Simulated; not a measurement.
# Au3In3Sm3, PBE: a self-consistent calculation at fixed positions

Program: an electronic-structure code (development build), plane waves with its own PAW datasets. The cell matches entry 1510196 of the Crystallography Open Database, at 0.983 times its volume per atom.

## Input

Lengths are in Å, energies in eV and positions fractional. Keys for the starting density, mixing and convergence are left out.

```yaml
crystal:
  lattice:
    - [3.836593, 6.645172, 0.0]
    - [-3.836593, 6.645172, 0.0]
    - [0.0, 0.0, 4.020566]
  atoms:
    - { symbol: Au, position: [0.3333, 0.3334, 0.0] }
    - { symbol: Au, position: [0.6667, 0.6666, 0.0] }
    - { symbol: In, position: [0.245, 0.755, 0.0] }
    - { symbol: In, position: [0.755, 0.0, 0.0] }
    - { symbol: In, position: [0.0, 0.245, 0.0] }
    - { symbol: Sm, position: [0.585, 0.415, 0.5] }
    - { symbol: Sm, position: [0.415, 0.0, 0.5] }
    - { symbol: Sm, position: [0.0, 0.585, 0.5] }
    - { symbol: Au, position: [0.0, 0.0, 0.5] }
kpoints:
  mp_grid: { grid: [3, 3, 5], shift: [0.0, 0.0, 0.0] }
magnetization:
  spin_polarized: false
scf:
  occupations: { method: fermi_dirac }
  lower_state_search: "off"
hamiltonian:
  pseudopotentials: { kind: paw }
  xc: pbe
basis:
  ecutwfc: 420
```

## Result

- Free energy: -80967.9097 eV per cell, -8996.4344 eV per atom (its zero depends on the PAW datasets)
- Energy extrapolated to zero smearing: -80966.6995 eV per cell
- Valence electrons: 144
- k-points at the start of the run: 12
- Spin: not polarised

Electrons near each atom are the smooth valence density's integral over a sphere (radii in Å: Au 1.40, In 1.40, Sm 1.40). The spheres may overlap, only waves up to 11 Å⁻¹ are summed, and the values aren't ionic charges.

| Atom | Electrons |
|---|---|
| Au 1 | 17.95 |
| Au 2 | 17.95 |
| In 3 | 11.60 |
| In 4 | 11.60 |
| In 5 | 11.60 |
| Sm 6 | 13.73 |
| Sm 7 | 13.73 |
| Sm 8 | 13.73 |
| Au 9 | 18.06 |

Long-wave Fourier components of the smooth valence density, as its integral over the cell times exp(-iG·r), in electrons:

| h k l | d, Å | Re | Im |
|---|---|---|---|
| 0 1 0 | 6.645 | 2.19 | 0.00 |
| 1 0 0 | 6.645 | 2.21 | 0.00 |
| 1 1 0 | 6.645 | 2.21 | 0.00 |
| 0 0 1 | 4.021 | 9.60 | 0.00 |
| 1 2 0 | 3.837 | 20.3 | -2.49 |
| 1 -1 0 | 3.837 | 20.3 | -2.49 |
| 2 1 0 | 3.837 | 20.3 | 2.49 |
| 0 1 1 | 3.440 | -10.1 | 0.00 |
| 0 1 -1 | 3.440 | -10.1 | 0.00 |
| 1 0 1 | 3.440 | -10.1 | 0.00 |
| 1 0 -1 | 3.440 | -10.1 | 0.00 |
| 1 1 1 | 3.440 | -10.1 | 0.00 |
| 1 1 -1 | 3.440 | -10.1 | 0.00 |
| 0 2 0 | 3.323 | 10.4 | 0.00 |

This state isn't known to be the ground state.
